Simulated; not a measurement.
# H4O8S2, a composed functional: a self-consistent calculation at fixed positions

Program: an electronic-structure code (development build), plane waves with its own PAW datasets. The cell is a slab in vacuum. It was generated, and needn't be a real material.

## Input

Lengths are in Å, energies in eV and positions fractional. Keys for the starting density, mixing and convergence are left out.

```yaml
crystal:
  lattice:
    - [9.083787, 0.0, 0.0]
    - [-0.036716, -5.133701, 0.0]
    - [0.0, 0.0, 14.094985]
  atoms:
    - { symbol: H, position: [0.874712, 0.757731, 0.031585] }
    - { symbol: H, position: [0.729133, 0.251316, 0.154779] }
    - { symbol: H, position: [0.233847, 0.911388, 0.156945] }
    - { symbol: H, position: [0.375854, 0.450872, 0.031654] }
    - { symbol: O, position: [0.907631, 0.645778, 0.145819] }
    - { symbol: O, position: [0.70465, 0.134924, 0.041105] }
    - { symbol: O, position: [0.209307, 0.001552, 0.05051] }
    - { symbol: O, position: [0.414491, 0.535377, 0.139418] }
    - { symbol: S, position: [0.878753, 0.489189, 0.22626] }
    - { symbol: S, position: [0.395473, 0.642727, 0.229633] }
    - { symbol: O, position: [0.020461, 0.294193, 0.240113] }
    - { symbol: O, position: [0.745269, 0.29152, 0.209796] }
    - { symbol: O, position: [0.260165, 0.838038, 0.214896] }
    - { symbol: O, position: [0.530162, 0.849397, 0.240653] }
kpoints:
  mp_grid: { grid: [2, 4, 1], shift: [0.0, 0.0, 0.0] }
magnetization:
  spin_polarized: false
scf:
  occupations: { method: fermi_dirac }
  lower_state_search: "off"
hamiltonian:
  pseudopotentials: { kind: paw }
  xc: { exchange: r2scan, correlation: pbesol }
basis:
  ecutwfc: 500
```

## Result

- Free energy: -6410.5355 eV per cell, -457.8954 eV per atom (its zero depends on the PAW datasets)
- Energy extrapolated to zero smearing: -6410.2246 eV per cell
- Valence electrons: 64
- k-points at the start of the run: 6
- Spin: not polarised

Electrons near each atom are the smooth valence density's integral over a sphere (radii in Å: H 0.66, O 0.95, S 1.32). The spheres may overlap, only waves up to 11 Å⁻¹ are summed, and the values aren't ionic charges.

| Atom | Electrons |
|---|---|
| H 1 | 0.30 |
| H 2 | 1.54 |
| H 3 | 1.14 |
| H 4 | 0.29 |
| O 5 | 5.95 |
| O 6 | 5.20 |
| O 7 | 5.22 |
| O 8 | 6.00 |
| S 9 | 7.88 |
| S 10 | 8.03 |
| O 11 | 5.59 |
| O 12 | 6.14 |
| O 13 | 6.03 |
| O 14 | 5.63 |

Long-wave Fourier components of the smooth valence density, as its integral over the cell times exp(-iG·r), in electrons:

| h k l | d, Å | Re | Im |
|---|---|---|---|
| 0 0 1 | 14.095 | 26.7 | -49.3 |
| 1 0 0 | 9.084 | -1.16 | 0.94 |
| 1 0 1 | 7.635 | 0.07 | 1.24 |
| 1 0 -1 | 7.635 | -1.05 | -0.33 |
| 0 0 2 | 7.048 | -23.2 | -28.8 |
| 1 0 2 | 5.568 | 0.36 | -0.05 |
| 1 0 -2 | 5.568 | 0.05 | -0.67 |
| 0 1 0 | 5.134 | -2.77 | 2.94 |
| 0 1 1 | 4.824 | 7.06 | 6.45 |
| 0 1 -1 | 4.824 | -1.93 | -7.19 |
| 0 0 3 | 4.698 | -15.0 | 12.1 |
| 2 0 0 | 4.542 | -5.10 | 9.10 |
| 1 -1 0 | 4.483 | -15.5 | 2.15 |
| 1 1 0 | 4.456 | 9.59 | -13.1 |

This state isn't known to be the ground state.
